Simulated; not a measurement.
# CH4, PBE: a self-consistent calculation at fixed positions

Program: an electronic-structure code (development build), plane waves with its own PAW datasets. The system is an isolated atom, molecule or cluster in a periodic box.

## Input

Lengths are in Å, energies in eV and positions fractional. Keys for the starting density, mixing and convergence are left out.

```yaml
crystal:
  lattice:
    - [9.925287, 0.0, 0.0]
    - [0.0, 9.59175, 0.0]
    - [0.0, 0.0, 9.574849]
  atoms:
    - { symbol: C, position: [0.488225118, 0.486761791, 0.473685693], spin: 1.0 }
    - { symbol: H, position: [0.588289628, 0.439071472, 0.442515041], spin: 0.0 }
    - { symbol: H, position: [0.480145858, 0.58282413, 0.419539473], spin: 0.0 }
    - { symbol: H, position: [0.489149981, 0.499995246, 0.580460527], spin: 0.0 }
    - { symbol: H, position: [0.411710372, 0.41717587, 0.441083748], spin: 0.0 }
kpoints:
  mp_grid: { grid: [1, 1, 1], shift: [0.0, 0.0, 0.0] }
magnetization:
  spin_polarized: true
scf:
  occupations: { method: fermi_dirac }
hamiltonian:
  pseudopotentials: { kind: paw }
  xc: pbe
basis:
  ecutwfc: 420
total_charge: 1
```

## Result

- Free energy: -303.9703 eV per cell, -60.7941 eV per atom (its zero depends on the PAW datasets)
- Energy extrapolated to zero smearing: -303.9529 eV per cell
- Valence electrons: 7
- k-points at the start of the run: 1
- Spin: collinear
- Total spin moment of the cell: about 1.0 μB

Electrons near each atom are the smooth valence density's integral over a sphere (radii in Å: C 1.06, H 0.66). The spheres may overlap, only waves up to 11 Å⁻¹ are summed, and the values aren't ionic charges. The spin moments are the program's own, from other spheres that don't overlap.

| Atom | Electrons | Spin moment, μB |
|---|---|---|
| C 1 | 4.48 | 0.10 |
| H 2 | 0.59 | 0.23 |
| H 3 | 0.85 | 0.03 |
| H 4 | 0.91 | 0.01 |
| H 5 | 0.86 | 0.02 |

Long-wave Fourier components of the smooth valence density, as its integral over the cell times exp(-iG·r), in electrons:

| h k l | d, Å | Re | Im |
|---|---|---|---|
| 1 0 0 | 9.925 | -6.53 | -0.51 |
| 0 1 0 | 9.592 | -6.45 | -0.55 |
| 0 0 1 | 9.575 | -6.37 | -1.10 |
| 1 1 0 | 6.897 | 5.95 | 0.90 |
| 1 -1 0 | 6.897 | 6.12 | -0.01 |
| 1 0 1 | 6.891 | 5.84 | 1.46 |
| 1 0 -1 | 6.891 | 6.05 | -0.54 |
| 0 1 1 | 6.776 | 5.80 | 1.49 |
| 0 1 -1 | 6.776 | 5.96 | -0.45 |
| 1 1 1 | 5.596 | -5.28 | -1.70 |
| 1 1 -1 | 5.596 | -5.55 | 0.02 |
| 1 -1 1 | 5.596 | -5.54 | -0.86 |
| 1 -1 -1 | 5.596 | -5.62 | 0.93 |
| 2 0 0 | 4.963 | 5.32 | 0.88 |

This state isn't known to be the ground state.
